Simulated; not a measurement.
# Ga8Cl8Te7, r2SCAN: a self-consistent calculation at fixed positions

Program: an electronic-structure code (development build), plane waves with its own PAW datasets. The cell is a crystal's, with a point defect. It was generated, and needn't be a real material.

## Input

Lengths are in Å, energies in eV and positions fractional. Keys for the starting density, mixing and convergence are left out.

```yaml
crystal:
  lattice:
    - [5.782141, -0.082809, 0.065512]
    - [-0.204702, 13.602979, -0.000355]
    - [0.091395, -0.0002, 8.324194]
  atoms:
    - { symbol: Ga, position: [0.025716, 0.311139, 0.00833] }
    - { symbol: Ga, position: [0.025874, 0.314491, 0.513759] }
    - { symbol: Ga, position: [0.980552, 0.679788, 0.998798] }
    - { symbol: Ga, position: [0.966738, 0.683068, 0.520952] }
    - { symbol: Ga, position: [0.525426, 0.190373, 0.265113] }
    - { symbol: Ga, position: [0.494843, 0.187575, 0.771755] }
    - { symbol: Ga, position: [0.496392, 0.821827, 0.258695] }
    - { symbol: Ga, position: [0.465976, 0.821333, 0.756852] }
    - { symbol: Cl, position: [0.255393, 0.445011, 0.998635] }
    - { symbol: Cl, position: [0.268884, 0.42865, 0.490414] }
    - { symbol: Cl, position: [0.712028, 0.566869, 0.993869] }
    - { symbol: Cl, position: [0.715512, 0.588285, 0.503881] }
    - { symbol: Cl, position: [0.762506, 0.06484, 0.239156] }
    - { symbol: Cl, position: [0.729945, 0.072513, 0.753538] }
    - { symbol: Cl, position: [0.272209, 0.923108, 0.266069] }
    - { symbol: Cl, position: [0.225224, 0.923525, 0.74802] }
    - { symbol: Te, position: [0.259873, 0.153861, 0.004683] }
    - { symbol: Te, position: [0.251315, 0.152483, 0.508024] }
    - { symbol: Te, position: [0.719373, 0.852726, 0.014208] }
    - { symbol: Te, position: [0.758142, 0.849478, 0.503595] }
    - { symbol: Te, position: [0.774618, 0.34082, 0.752724] }
    - { symbol: Te, position: [0.237108, 0.64729, 0.276395] }
    - { symbol: Te, position: [0.245896, 0.669848, 0.74063] }
kpoints:
  mp_grid: { grid: [3, 2, 2], shift: [0.0, 0.0, 0.0] }
magnetization:
  spin_polarized: false
scf:
  occupations: { method: fermi_dirac }
  lower_state_search: "off"
hamiltonian:
  pseudopotentials: { kind: paw }
  xc: r2scan
basis:
  ecutwfc: 500
```

## Result

- Free energy: -87967.2338 eV per cell, -3824.6623 eV per atom (its zero depends on the PAW datasets)
- Energy extrapolated to zero smearing: -87967.1894 eV per cell
- Valence electrons: 272
- k-points at the start of the run: 8
- Spin: not polarised

Electrons near each atom are the smooth valence density's integral over a sphere (radii in Å: Ga 1.40, Cl 1.28, Te 1.40). The spheres may overlap, only waves up to 11 Å⁻¹ are summed, and the values aren't ionic charges.

| Atom | Electrons |
|---|---|
| Ga 1 | 11.98 |
| Ga 2 | 12.25 |
| Ga 3 | 12.03 |
| Ga 4 | 12.73 |
| Ga 5 | 11.93 |
| Ga 6 | 12.43 |
| Ga 7 | 12.73 |
| Ga 8 | 12.56 |
| Cl 9 | 6.22 |
| Cl 10 | 6.30 |
| Cl 11 | 6.26 |
| Cl 12 | 6.47 |
| Cl 13 | 6.23 |
| Cl 14 | 6.31 |
| Cl 15 | 6.48 |
| Cl 16 | 6.40 |
| Te 17 | 14.25 |
| Te 18 | 14.19 |
| Te 19 | 14.22 |
| Te 20 | 14.22 |
| Te 21 | 14.22 |
| Te 22 | 14.12 |
| Te 23 | 14.33 |

Long-wave Fourier components of the smooth valence density, as its integral over the cell times exp(-iG·r), in electrons:

| h k l | d, Å | Re | Im |
|---|---|---|---|
| 0 1 0 | 13.599 | 11.0 | 13.2 |
| 0 0 1 | 8.323 | -2.68 | 16.3 |
| 0 1 1 | 7.100 | 11.5 | -11.9 |
| 0 1 -1 | 7.097 | -9.40 | 2.76 |
| 0 2 0 | 6.799 | -68.6 | -11.8 |
| 1 0 0 | 5.779 | -3.29 | -15.1 |
| 1 -1 0 | 5.376 | -24.2 | 9.50 |
| 0 2 1 | 5.267 | -7.09 | -8.92 |
| 0 2 -1 | 5.264 | 13.2 | 11.2 |
| 1 1 0 | 5.263 | -48.2 | 6.35 |
| 1 0 1 | 4.797 | -11.4 | 6.56 |
| 1 0 -1 | 4.698 | 4.25 | -1.36 |
| 1 -1 1 | 4.559 | 8.95 | -11.2 |
| 0 3 0 | 4.533 | -12.0 | 10.9 |

This state isn't known to be the ground state.
